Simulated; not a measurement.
# Ga2P2O8, r2SCAN: a self-consistent calculation at fixed positions

Program: an electronic-structure code (development build), plane waves with its own PAW datasets. The cell is strained, with displaced atoms. It was generated, and needn't be a real material.

## Input

Lengths are in Å, energies in eV and positions fractional. Keys for the starting density, mixing and convergence are left out.

```yaml
crystal:
  lattice:
    - [3.568299, 3.566645, -0.007054]
    - [3.578265, -3.576611, 0.000885]
    - [0.00608, 0.007823, -7.074247]
  atoms:
    - { symbol: Ga, position: [0.179135, 0.801009, 0.730346] }
    - { symbol: Ga, position: [0.799535, 0.208838, 0.247482] }
    - { symbol: P, position: [0.338989, 0.333953, 0.011975] }
    - { symbol: P, position: [0.681323, 0.66967, 0.503837] }
    - { symbol: O, position: [0.63693, 0.285509, 0.030099] }
    - { symbol: O, position: [0.363535, 0.715745, 0.538965] }
    - { symbol: O, position: [0.25033, 0.596571, 0.960696] }
    - { symbol: O, position: [0.700394, 0.349596, 0.453778] }
    - { symbol: O, position: [0.265218, 0.169548, 0.813497] }
    - { symbol: O, position: [0.761343, 0.845044, 0.324839] }
    - { symbol: O, position: [0.158121, 0.253538, 0.198464] }
    - { symbol: O, position: [0.816534, 0.746545, 0.673936] }
kpoints:
  mp_grid: { grid: [4, 4, 3], shift: [0.5, 0.5, 0.0] }
magnetization:
  spin_polarized: false
scf:
  occupations: { method: fermi_dirac }
  lower_state_search: "off"
hamiltonian:
  pseudopotentials: { kind: paw }
  xc: r2scan
basis:
  ecutwfc: 500
```

## Result

- Free energy: -13651.5739 eV per cell, -1137.6312 eV per atom (its zero depends on the PAW datasets)
- Energy extrapolated to zero smearing: -13651.5739 eV per cell
- Valence electrons: 84
- k-points at the start of the run: 24
- Spin: not polarised

Electrons near each atom are the smooth valence density's integral over a sphere (radii in Å: Ga 1.40, P 1.39, O 0.95). The spheres may overlap, only waves up to 11 Å⁻¹ are summed, and the values aren't ionic charges.

| Atom | Electrons |
|---|---|
| Ga 1 | 12.98 |
| Ga 2 | 13.54 |
| P 3 | 9.11 |
| P 4 | 8.95 |
| O 5 | 5.97 |
| O 6 | 5.94 |
| O 7 | 6.02 |
| O 8 | 5.91 |
| O 9 | 5.77 |
| O 10 | 5.87 |
| O 11 | 5.83 |
| O 12 | 6.04 |

Long-wave Fourier components of the smooth valence density, as the integral over the cell of the density times exp(-iG·r), in electrons:

| h k l | d, Å | Re | Im |
|---|---|---|---|
| 0 0 1 | 7.074 | -2.32 | -0.42 |
| 0 1 0 | 5.059 | -1.44 | -1.82 |
| 1 0 0 | 5.045 | 1.27 | 0.75 |
| 0 1 -1 | 4.116 | 23.1 | -16.5 |
| 0 1 1 | 4.114 | -27.2 | -16.2 |
| 1 0 1 | 4.113 | 24.3 | -13.2 |
| 1 0 -1 | 4.102 | -23.6 | -13.0 |
| 1 1 0 | 3.573 | 16.0 | 3.71 |
| 1 -1 0 | 3.572 | -5.88 | -1.20 |
| 0 0 2 | 3.537 | -10.7 | -1.56 |
| 1 1 1 | 3.192 | -3.14 | 7.02 |
| 1 -1 1 | 3.191 | 16.0 | 1.73 |
| 1 1 -1 | 3.187 | -0.13 | 9.56 |
| 1 -1 -1 | 3.186 | -16.6 | -0.48 |

This state isn't known to be the ground state.
